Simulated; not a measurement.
# SeF3, r2SCAN: a self-consistent calculation at fixed positions

Program: an electronic-structure code (development build), plane waves with its own PAW datasets. The cell is a known structure type with other elements put in, then strained and with its atoms displaced. It was generated, and needn't be a real material.

## Input

Lengths are in Å, energies in eV and positions fractional. Keys for the starting density, mixing and convergence are left out.

```yaml
crystal:
  lattice:
    - [4.085522, 0.051941, 0.02786]
    - [0.051941, 4.142107, 0.036381]
    - [0.02786, 0.036381, 4.212553]
  atoms:
    - { symbol: Se, position: [0.994485, 0.986574, 0.013326] }
    - { symbol: F, position: [0.496956, 0.009345, 0.957368] }
    - { symbol: F, position: [0.00969, 0.508899, 0.013894] }
    - { symbol: F, position: [0.049157, 0.001622, 0.490856] }
kpoints:
  mp_grid: { grid: [5, 4, 4], shift: [0.5, 0.5, 0.5] }
magnetization:
  spin_polarized: false
scf:
  occupations: { method: fermi_dirac }
  lower_state_search: "off"
hamiltonian:
  pseudopotentials: { kind: paw }
  xc: r2scan
basis:
  ecutwfc: 500
```

## Result

- Free energy: -7903.0792 eV per cell, -1975.7698 eV per atom (its zero depends on the PAW datasets)
- Energy extrapolated to zero smearing: -7903.0433 eV per cell
- Valence electrons: 37
- k-points at the start of the run: 40
- Spin: not polarised

Electrons near each atom are the smooth valence density's integral over a sphere (radii in Å: Se 1.40, F 0.96). The spheres may overlap, only waves up to 11 Å⁻¹ are summed, and the values aren't ionic charges.

| Atom | Electrons |
|---|---|
| Se 1 | 14.84 |
| F 2 | 6.67 |
| F 3 | 6.67 |
| F 4 | 6.65 |

Long-wave Fourier components of the smooth valence density, as its integral over the cell times exp(-iG·r), in electrons:

| h k l | d, Å | Re | Im |
|---|---|---|---|
| 0 0 1 | 4.212 | 18.3 | -0.28 |
| 0 1 0 | 4.141 | 18.5 | 0.94 |
| 1 0 0 | 4.084 | 18.1 | -1.94 |
| 0 1 1 | 2.978 | 5.04 | 1.64 |
| 1 0 1 | 2.951 | 5.38 | -1.47 |
| 1 1 0 | 2.945 | 4.78 | 0.40 |
| 0 1 -1 | 2.928 | 4.63 | 0.20 |
| 1 0 -1 | 2.913 | 5.43 | 4.62 |
| 1 -1 0 | 2.872 | 4.76 | -2.43 |
| 1 1 1 | 2.438 | -4.63 | 1.45 |
| 1 1 -1 | 2.389 | -4.59 | 5.09 |
| 1 -1 -1 | 2.376 | -4.53 | 2.43 |
| 1 -1 1 | 2.370 | -4.55 | -1.21 |
| 0 0 2 | 2.106 | 20.0 | 0.54 |

This state isn't known to be the ground state.
